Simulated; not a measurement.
# Ni12La7, PBE: a self-consistent calculation at fixed positions

Program: an electronic-structure code (development build), plane waves with its own PAW datasets. The cell is a crystal's, with a point defect. It was generated, and needn't be a real material.

## Input

Lengths are in Å, energies in eV and positions fractional. Keys for the starting density, mixing and convergence are left out.

```yaml
crystal:
  lattice:
    - [7.874261, 4.976987, -0.000403]
    - [2.633678, -4.991055, 0.001936]
    - [-0.001185, 0.002523, -8.071178]
  atoms:
    - { symbol: Ni, position: [0.352623, 0.490174, 0.720045] }
    - { symbol: Ni, position: [0.8488, 0.014384, 0.734502] }
    - { symbol: Ni, position: [0.393339, 0.2765, 0.251032] }
    - { symbol: Ni, position: [0.911521, 0.800282, 0.264053] }
    - { symbol: Ni, position: [0.165509, 0.996846, 0.272129] }
    - { symbol: Ni, position: [0.667065, 0.564751, 0.245621] }
    - { symbol: Ni, position: [0.091537, 0.218513, 0.742071] }
    - { symbol: Ni, position: [0.566103, 0.746632, 0.760058] }
    - { symbol: Ni, position: [0.999263, 0.97245, 0.998219] }
    - { symbol: Ni, position: [0.521728, 0.544751, 0.02856] }
    - { symbol: Ni, position: [0.231691, 0.252846, 0.517003] }
    - { symbol: Ni, position: [0.766331, 0.755114, 0.524726] }
    - { symbol: La, position: [0.317696, 0.023459, 0.930053] }
    - { symbol: La, position: [0.836147, 0.507579, 0.910635] }
    - { symbol: La, position: [0.413135, 0.723783, 0.405915] }
    - { symbol: La, position: [0.902178, 0.235451, 0.429347] }
    - { symbol: La, position: [0.166566, 0.453801, 0.078548] }
    - { symbol: La, position: [0.666583, 0.999392, 0.080776] }
    - { symbol: La, position: [0.592202, 0.252768, 0.578389] }
kpoints:
  mp_grid: { grid: [2, 3, 3], shift: [0.0, 0.5, 0.5] }
magnetization:
  spin_polarized: false
scf:
  occupations: { method: fermi_dirac, width: 0.0314 }
  lower_state_search: "off"
hamiltonian:
  pseudopotentials: { kind: paw }
  xc: pbe
basis:
  ecutwfc: 420
```

## Result

- Free energy: -113828.6416 eV per cell, -5990.9811 eV per atom (its zero depends on the PAW datasets)
- Energy extrapolated to zero smearing: -113828.6090 eV per cell
- Valence electrons: 293
- k-points at the start of the run: 10
- Spin: not polarised

Electrons near each atom are the smooth valence density's integral over a sphere (radii in Å: Ni 1.38, La 1.40). The spheres may overlap, only waves up to 11 Å⁻¹ are summed, and the values aren't ionic charges.

| Atom | Electrons |
|---|---|
| Ni 1 | 17.52 |
| Ni 2 | 17.56 |
| Ni 3 | 17.58 |
| Ni 4 | 17.53 |
| Ni 5 | 17.48 |
| Ni 6 | 17.68 |
| Ni 7 | 17.57 |
| Ni 8 | 17.51 |
| Ni 9 | 17.50 |
| Ni 10 | 17.61 |
| Ni 11 | 17.56 |
| Ni 12 | 17.50 |
| La 13 | 8.27 |
| La 14 | 8.25 |
| La 15 | 8.25 |
| La 16 | 8.29 |
| La 17 | 8.29 |
| La 18 | 8.30 |
| La 19 | 8.29 |

Long-wave Fourier components of the smooth valence density, as its integral over the cell times exp(-iG·r), in electrons:

| h k l | d, Å | Re | Im |
|---|---|---|---|
| 1 0 0 | 9.287 | -3.90 | 4.08 |
| 0 0 1 | 8.071 | 0.09 | -3.36 |
| 1 0 1 | 6.092 | -2.91 | 0.26 |
| 1 0 -1 | 6.092 | 2.71 | 0.81 |
| 0 1 0 | 5.626 | 6.81 | 0.54 |
| 1 -1 0 | 4.987 | 125 | 15.0 |
| 1 1 0 | 4.654 | 1.30 | -12.7 |
| 2 0 0 | 4.643 | -3.67 | 7.16 |
| 0 1 -1 | 4.617 | -11.7 | 10.6 |
| 0 1 1 | 4.614 | 11.2 | 14.1 |
| 1 -1 1 | 4.244 | -78.6 | -13.0 |
| 1 -1 -1 | 4.242 | 68.5 | -1.12 |
| 0 0 2 | 4.036 | -38.6 | -9.96 |
| 1 1 -1 | 4.032 | 28.1 | -4.81 |

This state isn't known to be the ground state.
